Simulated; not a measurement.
# Na6O5Hg, PBE: a self-consistent calculation at fixed positions

Program: an electronic-structure code (development build), plane waves with its own PAW datasets. The cell is a known structure type with other elements put in, then strained and with its atoms displaced. It was generated, and needn't be a real material.

## Input

Lengths are in Å, energies in eV and positions fractional. Keys for the starting density, mixing and convergence are left out.

```yaml
crystal:
  lattice:
    - [-0.033175, -0.075428, 5.366905]
    - [3.672949, -3.731809, 2.712816]
    - [3.753677, 3.779362, -2.758926]
  atoms:
    - { symbol: Na, position: [0.269792, 0.008507, 0.566216] }
    - { symbol: Na, position: [0.289329, 0.409543, 0.00606] }
    - { symbol: Na, position: [0.697148, 0.020221, 0.412085] }
    - { symbol: Na, position: [0.700176, 0.593357, 0.01313] }
    - { symbol: O, position: [0.006782, 0.267086, 0.256921] }
    - { symbol: O, position: [0.272516, 0.742305, 0.268268] }
    - { symbol: O, position: [0.98435, 0.728753, 0.737134] }
    - { symbol: O, position: [0.724828, 0.26079, 0.715226] }
    - { symbol: O, position: [0.44348, 0.995065, 0.006147] }
    - { symbol: Na, position: [0.765949, 0.515813, 0.500827] }
    - { symbol: Na, position: [0.262438, 0.49452, 0.498394] }
    - { symbol: Hg, position: [0.063138, 0.994239, 0.979083] }
kpoints:
  mp_grid: { grid: [4, 4, 4], shift: [0.0, 0.0, 0.0] }
magnetization:
  spin_polarized: false
scf:
  occupations: { method: gaussian, width: 0.2519 }
  lower_state_search: "off"
hamiltonian:
  pseudopotentials: { kind: paw }
  xc: pbe
basis:
  ecutwfc: 420
```

## Result

- Free energy: -25565.4135 eV per cell, -2130.4511 eV per atom (its zero depends on the PAW datasets)
- Energy extrapolated to zero smearing: -25565.3612 eV per cell
- Valence electrons: 104
- k-points at the start of the run: 36
- Spin: not polarised

Electrons near each atom are the smooth valence density's integral over a sphere (radii in Å: Na 1.40, O 0.95, Hg 1.40). The spheres may overlap, only waves up to 11 Å⁻¹ are summed, and the values aren't ionic charges.

| Atom | Electrons |
|---|---|
| Na 1 | 8.65 |
| Na 2 | 8.61 |
| Na 3 | 8.72 |
| Na 4 | 8.65 |
| O 5 | 5.66 |
| O 6 | 5.65 |
| O 7 | 5.70 |
| O 8 | 5.68 |
| O 9 | 5.71 |
| Na 10 | 8.83 |
| Na 11 | 8.74 |
| Hg 12 | 19.32 |

Long-wave Fourier components of the smooth valence density, as its integral over the cell times exp(-iG·r), in electrons:

| h k l | d, Å | Re | Im |
|---|---|---|---|
| 0 0 1 | 5.287 | 5.78 | -0.13 |
| 0 1 0 | 5.221 | 7.14 | -0.03 |
| 1 1 -1 | 4.409 | 11.3 | -9.52 |
| 1 0 -1 | 4.374 | 11.0 | -10.9 |
| 1 1 0 | 4.324 | 9.64 | -7.58 |
| 1 0 0 | 4.293 | 10.8 | -7.99 |
| 0 1 -1 | 3.716 | 9.49 | 0.40 |
| 0 1 1 | 3.713 | 8.91 | 3.15 |
| 1 1 -2 | 2.875 | 2.62 | -9.48 |
| 1 0 -2 | 2.865 | -0.60 | -9.77 |
| 1 2 -1 | 2.840 | -0.52 | -4.98 |
| 1 2 0 | 2.816 | 8.78 | -5.93 |
| 1 -1 -1 | 2.812 | 2.94 | -6.98 |
| 1 1 1 | 2.805 | 1.62 | -4.03 |

This state isn't known to be the ground state.
